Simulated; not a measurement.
# LaAs, revPBE: a self-consistent calculation at fixed positions

Program: an electronic-structure code (development build), plane waves with its own PAW datasets. The cell is a known structure type with other elements put in, then strained and with its atoms displaced. It was generated, and needn't be a real material.

## Input

Lengths are in Å, energies in eV and positions fractional. Keys for the starting density, mixing and convergence are left out.

```yaml
crystal:
  lattice:
    - [-0.023276, 3.00912, 3.069257]
    - [3.263441, -0.077787, 3.123769]
    - [3.196145, 2.996337, -0.010492]
  atoms:
    - { symbol: La, position: [0.495527, 0.479168, 0.559754] }
    - { symbol: As, position: [0.97217, 0.945329, 0.025521] }
kpoints:
  mp_grid: { grid: [5, 5, 5], shift: [0.0, 0.5, 0.0] }
magnetization:
  spin_polarized: false
scf:
  occupations: { method: fermi_dirac }
  lower_state_search: "off"
hamiltonian:
  pseudopotentials: { kind: paw }
  xc: revpbe
basis:
  ecutwfc: 420
```

## Result

- Free energy: -11120.2362 eV per cell, -5560.1181 eV per atom (its zero depends on the PAW datasets)
- Energy extrapolated to zero smearing: -11120.2354 eV per cell
- Valence electrons: 26
- k-points at the start of the run: 63
- Spin: not polarised

Electrons near each atom are the smooth valence density's integral over a sphere (radii in Å: La 1.40, As 1.40). The spheres may overlap, only waves up to 11 Å⁻¹ are summed, and the values aren't ionic charges.

| Atom | Electrons |
|---|---|
| La 1 | 8.18 |
| As 2 | 14.17 |

Long-wave Fourier components of the smooth valence density, as its integral over the cell times exp(-iG·r), in electrons:

| h k l | d, Å | Re | Im |
|---|---|---|---|
| 0 1 0 | 3.685 | 5.46 | 3.17 |
| 1 0 0 | 3.600 | 5.92 | 1.83 |
| 0 0 1 | 3.583 | 6.31 | 0.11 |
| 1 1 1 | 3.563 | 5.50 | 5.09 |
| 0 1 1 | 3.240 | 14.9 | 0.87 |
| 1 1 0 | 3.101 | 13.1 | 5.82 |
| 1 0 1 | 3.040 | 14.0 | -1.20 |
| 1 2 1 | 2.256 | 8.24 | 4.96 |
| 1 -1 0 | 2.249 | 9.94 | -1.53 |
| 1 0 -1 | 2.225 | 9.33 | 3.42 |
| 0 1 -1 | 2.194 | 8.50 | 4.69 |
| 1 1 2 | 2.186 | 9.22 | 0.42 |
| 2 1 1 | 2.149 | 8.36 | 3.51 |
| 0 2 1 | 1.962 | 4.62 | 3.64 |

This state isn't known to be the ground state.
